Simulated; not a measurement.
# Si2As2Ta2, PBE: a self-consistent calculation at fixed positions

Program: an electronic-structure code (development build), plane waves with its own PAW datasets. The cell is strained, with displaced atoms. It was generated, and needn't be a real material.

## Input

Lengths are in Å, energies in eV and positions fractional. Keys for the starting density, mixing and convergence are left out.

```yaml
crystal:
  lattice:
    - [3.495693, 0.008299, -0.012881]
    - [0.008299, 3.477118, -0.004257]
    - [-0.028925, -0.009559, 7.902907]
  atoms:
    - { symbol: Si, position: [0.015441, 0.011345, 0.005791] }
    - { symbol: Si, position: [0.478346, 0.541559, 0.987319] }
    - { symbol: As, position: [0.519874, 0.031655, 0.618234] }
    - { symbol: As, position: [0.99949, 0.490323, 0.386386] }
    - { symbol: Ta, position: [0.481447, 0.999837, 0.244576] }
    - { symbol: Ta, position: [0.995652, 0.49718, 0.747411] }
kpoints:
  mp_grid: { grid: [5, 5, 3], shift: [0.5, 0.0, 0.0] }
magnetization:
  spin_polarized: false
scf:
  occupations: { method: fermi_dirac, width: 0.0108 }
  lower_state_search: "off"
hamiltonian:
  pseudopotentials: { kind: paw }
  xc: pbe
basis:
  ecutwfc: 420
```

## Result

- Free energy: -30850.9682 eV per cell, -5141.8280 eV per atom (its zero depends on the PAW datasets)
- Energy extrapolated to zero smearing: -30850.9673 eV per cell
- Valence electrons: 64
- k-points at the start of the run: 38
- Spin: not polarised

Electrons near each atom are the smooth valence density's integral over a sphere (radii in Å: Si 1.40, As 1.40, Ta 1.40). The spheres may overlap, only waves up to 11 Å⁻¹ are summed, and the values aren't ionic charges.

| Atom | Electrons |
|---|---|
| Si 1 | 3.94 |
| Si 2 | 3.94 |
| As 3 | 14.31 |
| As 4 | 14.26 |
| Ta 5 | 11.37 |
| Ta 6 | 11.43 |

Long-wave Fourier components of the smooth valence density, as its integral over the cell times exp(-iG·r), in electrons:

| h k l | d, Å | Re | Im |
|---|---|---|---|
| 0 0 1 | 7.903 | -14.0 | 0.45 |
| 0 0 2 | 3.951 | -10.6 | -0.78 |
| 1 0 0 | 3.496 | 0.16 | 0.32 |
| 0 1 0 | 3.477 | -0.15 | -2.67 |
| 1 0 -1 | 3.205 | 1.29 | -1.43 |
| 1 0 1 | 3.188 | -2.49 | -1.31 |
| 0 1 -1 | 3.186 | -0.36 | 2.74 |
| 0 1 1 | 3.180 | 1.84 | 1.78 |
| 0 0 3 | 2.634 | 11.5 | -0.41 |
| 1 0 -2 | 2.628 | -0.60 | -17.8 |
| 0 1 -2 | 2.614 | 0.79 | 18.4 |
| 1 0 2 | 2.609 | 1.55 | 18.5 |
| 0 1 2 | 2.607 | -1.75 | -18.3 |
| 1 1 0 | 2.471 | -25.9 | 1.21 |

This state isn't known to be the ground state.
